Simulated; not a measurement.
# OsCl2O2H4, r2SCAN: a self-consistent calculation at fixed positions

Program: an electronic-structure code (development build), plane waves with its own PAW datasets. The cell is a known structure type with other elements put in, then strained and with its atoms displaced. It was generated, and needn't be a real material.

## Input

Lengths are in Å, energies in eV and positions fractional. Keys for the starting density, mixing and convergence are left out.

```yaml
crystal:
  lattice:
    - [3.576082, 4.358381, -0.157897]
    - [3.669529, -4.437633, 0.052218]
    - [0.525682, 0.082163, -3.528998]
  atoms:
    - { symbol: Os, position: [0.999577, 0.996304, 0.006666] }
    - { symbol: Cl, position: [0.239782, 0.23066, 0.427703] }
    - { symbol: Cl, position: [0.759711, 0.764493, 0.56877] }
    - { symbol: O, position: [0.240822, 0.761182, 0.986766] }
    - { symbol: O, position: [0.768986, 0.240207, 0.993033] }
    - { symbol: H, position: [0.389142, 0.777796, 0.863885] }
    - { symbol: H, position: [0.219329, 0.596027, 0.143406] }
    - { symbol: H, position: [0.595409, 0.220385, 0.139216] }
    - { symbol: H, position: [0.777682, 0.398398, 0.85475] }
kpoints:
  mp_grid: { grid: [4, 3, 5], shift: [0.0, 0.5, 0.5] }
magnetization:
  spin_polarized: false
scf:
  occupations: { method: fermi_dirac }
  lower_state_search: "off"
hamiltonian:
  pseudopotentials: { kind: paw }
  xc: r2scan
basis:
  ecutwfc: 500
```

## Result

- Free energy: -14765.6939 eV per cell, -1640.6327 eV per atom (its zero depends on the PAW datasets)
- Energy extrapolated to zero smearing: -14765.6935 eV per cell
- Valence electrons: 46
- k-points at the start of the run: 31
- Spin: not polarised

Electrons near each atom are the smooth valence density's integral over a sphere (radii in Å: Os 1.40, Cl 1.28, O 0.95, H 0.66). The spheres may overlap, only waves up to 11 Å⁻¹ are summed, and the values aren't ionic charges.

| Atom | Electrons |
|---|---|
| Os 1 | 14.83 |
| Cl 2 | 6.30 |
| Cl 3 | 6.31 |
| O 4 | 6.08 |
| O 5 | 5.98 |
| H 6 | 1.34 |
| H 7 | 0.85 |
| H 8 | 0.91 |
| H 9 | 0.97 |

Long-wave Fourier components of the smooth valence density, as its integral over the cell times exp(-iG·r), in electrons:

| h k l | d, Å | Re | Im |
|---|---|---|---|
| 0 1 0 | 5.625 | 14.4 | 0.31 |
| 1 0 0 | 5.468 | 14.0 | -0.04 |
| 1 -1 0 | 4.393 | 9.69 | -0.15 |
| 1 1 0 | 3.574 | 13.0 | -0.17 |
| 0 0 1 | 3.518 | 13.9 | 0.09 |
| 1 0 1 | 3.192 | 6.24 | -0.43 |
| 0 1 1 | 3.121 | 5.31 | -0.25 |
| 0 1 -1 | 2.861 | 11.5 | 0.55 |
| 1 -1 1 | 2.814 | -6.64 | -0.89 |
| 0 2 0 | 2.813 | -6.84 | 0.30 |
| 1 0 -1 | 2.770 | 11.1 | 0.22 |
| 1 1 1 | 2.740 | 23.2 | 0.30 |
| 1 -2 0 | 2.738 | 8.80 | -0.34 |
| 2 0 0 | 2.734 | -6.68 | 0.56 |

This state isn't known to be the ground state.
